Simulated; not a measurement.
# Fe2O2, r2SCAN: a self-consistent calculation at fixed positions

Program: an electronic-structure code (development build), plane waves with its own PAW datasets. The cell is a known structure type with other elements put in, at an estimated volume. It was generated, and needn't be a real material.

## Input

Lengths are in Å, energies in eV and positions fractional. Keys for the starting density, mixing and convergence are left out.

```yaml
crystal:
  lattice:
    - [4.3049282, 2.1524641, 2.1524641]
    - [2.1524641, 4.3049282, 2.1524641]
    - [2.1524641, 2.1524641, 4.3049282]
  atoms:
    - { symbol: Fe, position: [0.0, 0.0, 0.0], spin: 4.0 }
    - { symbol: Fe, position: [0.5, 0.5, 0.5], spin: 4.0 }
    - { symbol: O, position: [0.25, 0.25, 0.25] }
    - { symbol: O, position: [0.75, 0.75, 0.75] }
kpoints:
  mp_grid: { grid: [7, 7, 7], shift: [0.0, 0.0, 0.0] }
magnetization:
  spin_polarized: true
scf:
  occupations: { method: fermi_dirac, width: 0.0823 }
hamiltonian:
  pseudopotentials: { kind: paw }
  xc: r2scan
basis:
  ecutwfc: 500
```

## Result

- Free energy: -10108.6424 eV per cell, -2527.1606 eV per atom (its zero depends on the PAW datasets)
- Energy extrapolated to zero smearing: -10108.6188 eV per cell
- Valence electrons: 44
- k-points at the start of the run: 44
- Spin: collinear
- Total spin moment of the cell: about 8.0 μB

Electrons near each atom are the smooth valence density's integral over a sphere (radii in Å: Fe 1.40, O 0.95). The spheres may overlap, only waves up to 11 Å⁻¹ are summed, and the values aren't ionic charges. The spin moments are the program's own, from other spheres that don't overlap.

| Atom | Electrons | Spin moment, μB |
|---|---|---|
| Fe 1 | 15.45 | 3.52 |
| Fe 2 | 15.45 | 3.52 |
| O 3 | 5.76 | 0.29 |
| O 4 | 5.76 | 0.29 |

Long-wave Fourier components of the smooth valence density, as its integral over the cell times exp(-iG·r), in electrons:

| h k l | d, Å | Re | Im |
|---|---|---|---|
| 1 0 1 | 2.486 | 12.4 | 0.00 |
| 1 1 0 | 2.486 | 12.4 | 0.00 |
| 2 2 2 | 2.486 | 12.3 | 0.00 |
| 0 1 1 | 2.486 | 12.4 | 0.00 |
| 1 1 2 | 2.152 | 24.8 | 0.00 |
| 2 1 1 | 2.152 | 24.8 | 0.00 |
| 1 2 1 | 2.152 | 24.8 | 0.00 |
| 2 3 3 | 1.522 | 15.9 | 0.00 |
| 3 2 3 | 1.522 | 15.9 | 0.00 |
| 0 1 -1 | 1.522 | 16.1 | 0.00 |
| 1 0 -1 | 1.522 | 16.1 | 0.00 |
| 1 -1 0 | 1.522 | 16.1 | 0.00 |
| 3 3 2 | 1.522 | 15.9 | 0.00 |
| 3 3 4 | 1.298 | 6.97 | 0.00 |

This state isn't known to be the ground state.
